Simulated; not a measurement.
# O8Er4Li4, PBE: a self-consistent calculation at fixed positions

Program: an electronic-structure code (development build), plane waves with its own PAW datasets. The cell is strained, with displaced atoms. It was generated, and needn't be a real material.

## Input

Lengths are in Å, energies in eV and positions fractional. Keys for the starting density, mixing and convergence are left out.

```yaml
crystal:
  lattice:
    - [6.353037, -0.120729, -0.02708]
    - [-0.122429, 6.367628, -0.123484]
    - [-3.09261, -0.050104, 5.496906]
  atoms:
    - { symbol: O, position: [0.456836, 0.390253, 0.274992] }
    - { symbol: O, position: [0.534759, 0.893, 0.233115] }
    - { symbol: O, position: [0.536566, 0.593137, 0.745027] }
    - { symbol: O, position: [0.443881, 0.111943, 0.759973] }
    - { symbol: O, position: [0.011812, 0.166986, 0.184779] }
    - { symbol: O, position: [0.007988, 0.66518, 0.33665] }
    - { symbol: O, position: [0.020058, 0.847242, 0.85068] }
    - { symbol: O, position: [0.001741, 0.331681, 0.665709] }
    - { symbol: Er, position: [0.248287, 0.134167, 0.009126] }
    - { symbol: Er, position: [0.77363, 0.631209, 0.499586] }
    - { symbol: Er, position: [0.768881, 0.872465, 0.022777] }
    - { symbol: Er, position: [0.256499, 0.372688, 0.493923] }
    - { symbol: Li, position: [0.290577, 0.637336, 0.059159] }
    - { symbol: Li, position: [0.722742, 0.140421, 0.443496] }
    - { symbol: Li, position: [0.722575, 0.338276, 0.963705] }
    - { symbol: Li, position: [0.285669, 0.842945, 0.562095] }
kpoints:
  mp_grid: { grid: [3, 3, 4], shift: [0.5, 0.0, 0.0] }
magnetization:
  spin_polarized: false
scf:
  occupations: { method: fermi_dirac }
  lower_state_search: "off"
hamiltonian:
  pseudopotentials: { kind: paw }
  xc: pbe
basis:
  ecutwfc: 420
```

## Result

- Free energy: -53723.4405 eV per cell, -3357.7150 eV per atom (its zero depends on the PAW datasets)
- Energy extrapolated to zero smearing: -53722.3437 eV per cell
- Valence electrons: 148
- k-points at the start of the run: 19
- Spin: not polarised

Electrons near each atom are the smooth valence density's integral over a sphere (radii in Å: O 0.95, Er 1.40, Li 1.40). The spheres may overlap, only waves up to 11 Å⁻¹ are summed, and the values aren't ionic charges.

| Atom | Electrons |
|---|---|
| O 1 | 5.68 |
| O 2 | 5.64 |
| O 3 | 5.63 |
| O 4 | 5.62 |
| O 5 | 5.68 |
| O 6 | 5.66 |
| O 7 | 5.64 |
| O 8 | 5.60 |
| Er 9 | 20.13 |
| Er 10 | 20.03 |
| Er 11 | 20.01 |
| Er 12 | 20.17 |
| Li 13 | 2.95 |
| Li 14 | 3.11 |
| Li 15 | 2.95 |
| Li 16 | 3.13 |

Long-wave Fourier components of the smooth valence density, as its integral over the cell times exp(-iG·r), in electrons:

| h k l | d, Å | Re | Im |
|---|---|---|---|
| 0 1 0 | 6.360 | -0.16 | -1.26 |
| 1 0 0 | 5.518 | 3.27 | -2.73 |
| 0 0 1 | 5.481 | -0.43 | -5.21 |
| 1 0 -1 | 5.471 | -1.48 | 0.54 |
| 1 -1 0 | 4.281 | 47.7 | -3.10 |
| 0 1 -1 | 4.235 | 48.5 | 2.09 |
| 1 -1 -1 | 4.174 | 0.19 | 3.07 |
| 1 1 -1 | 4.122 | 0.04 | -5.08 |
| 0 1 1 | 4.073 | 49.7 | -1.97 |
| 1 1 0 | 4.064 | -44.6 | 3.94 |
| 1 0 1 | 3.180 | 1.44 | -0.84 |
| 0 2 0 | 3.180 | -10.3 | 0.34 |
| 2 0 -1 | 3.175 | -0.41 | -6.11 |
| 1 0 -2 | 3.153 | 10.8 | 0.95 |

This state isn't known to be the ground state.
